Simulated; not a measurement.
# K2H8B2, a composed functional: a self-consistent calculation at fixed positions

Program: an electronic-structure code (development build), plane waves with its own PAW datasets. The cell is a crystal's, with a point defect. It was generated, and needn't be a real material.

## Input

Lengths are in Å, energies in eV and positions fractional. Keys for the starting density, mixing and convergence are left out.

```yaml
crystal:
  lattice:
    - [4.52785, -0.04052, 0.022259]
    - [-0.04052, 4.639681, 0.074894]
    - [0.031227, 0.105071, 6.529232]
  atoms:
    - { symbol: K, position: [0.762978, 0.268786, 0.248872] }
    - { symbol: K, position: [0.26194, 0.779428, 0.75225] }
    - { symbol: H, position: [0.264849, 0.547998, 0.138312] }
    - { symbol: H, position: [0.958274, 0.241672, 0.648032] }
    - { symbol: H, position: [0.266682, 0.983376, 0.135065] }
    - { symbol: B, position: [0.548118, 0.221547, 0.640881] }
    - { symbol: H, position: [0.722986, 0.450989, 0.857109] }
    - { symbol: H, position: [0.476148, 0.749348, 0.384064] }
    - { symbol: H, position: [0.723403, 0.021473, 0.859253] }
    - { symbol: H, position: [0.034871, 0.733445, 0.371538] }
    - { symbol: H, position: [0.74992, 0.261314, 0.742546] }
    - { symbol: B, position: [0.253707, 0.759077, 0.237129] }
kpoints:
  mp_grid: { grid: [4, 4, 3], shift: [0.0, 0.0, 0.0] }
magnetization:
  spin_polarized: false
scf:
  occupations: { method: fermi_dirac }
  lower_state_search: "off"
hamiltonian:
  pseudopotentials: { kind: paw }
  xc: { exchange: r2scan, correlation: pbesol }
total_charge: -2
basis:
  ecutwfc: 500
```

## Result

- Free energy: -3523.4942 eV per cell, -293.6245 eV per atom (its zero depends on the PAW datasets)
- Energy extrapolated to zero smearing: -3523.4680 eV per cell
- Valence electrons: 34
- k-points at the start of the run: 26
- Spin: not polarised

Electrons near each atom are the smooth valence density's integral over a sphere (radii in Å: K 1.40, H 0.66, B 1.15). The spheres may overlap, only waves up to 11 Å⁻¹ are summed, and the values aren't ionic charges.

| Atom | Electrons |
|---|---|
| K 1 | 7.96 |
| K 2 | 8.02 |
| H 3 | 0.83 |
| H 4 | 0.63 |
| H 5 | 0.81 |
| B 6 | 2.82 |
| H 7 | 0.63 |
| H 8 | 0.71 |
| H 9 | 0.62 |
| H 10 | 0.75 |
| H 11 | 0.89 |
| B 12 | 3.43 |

Long-wave Fourier components of the smooth valence density, as its integral over the cell times exp(-iG·r), in electrons:

| h k l | d, Å | Re | Im |
|---|---|---|---|
| 0 0 1 | 6.526 | -0.81 | 0.11 |
| 0 1 0 | 4.637 | 0.92 | -0.11 |
| 1 0 0 | 4.527 | -1.81 | -0.66 |
| 0 1 1 | 3.839 | -5.71 | 2.99 |
| 1 0 1 | 3.738 | 6.59 | -2.02 |
| 0 1 -1 | 3.724 | 5.23 | -1.05 |
| 1 0 -1 | 3.702 | -5.44 | 1.46 |
| 1 -1 0 | 3.269 | -15.0 | -1.59 |
| 0 0 2 | 3.263 | -13.9 | -0.90 |
| 1 1 0 | 3.211 | 13.7 | -1.73 |
| 1 -1 -1 | 2.941 | -0.61 | -0.21 |
| 1 1 1 | 2.915 | -0.12 | -1.21 |
| 1 -1 1 | 2.905 | 0.89 | 0.74 |
| 1 1 -1 | 2.848 | 0.47 | 0.20 |

This state isn't known to be the ground state.
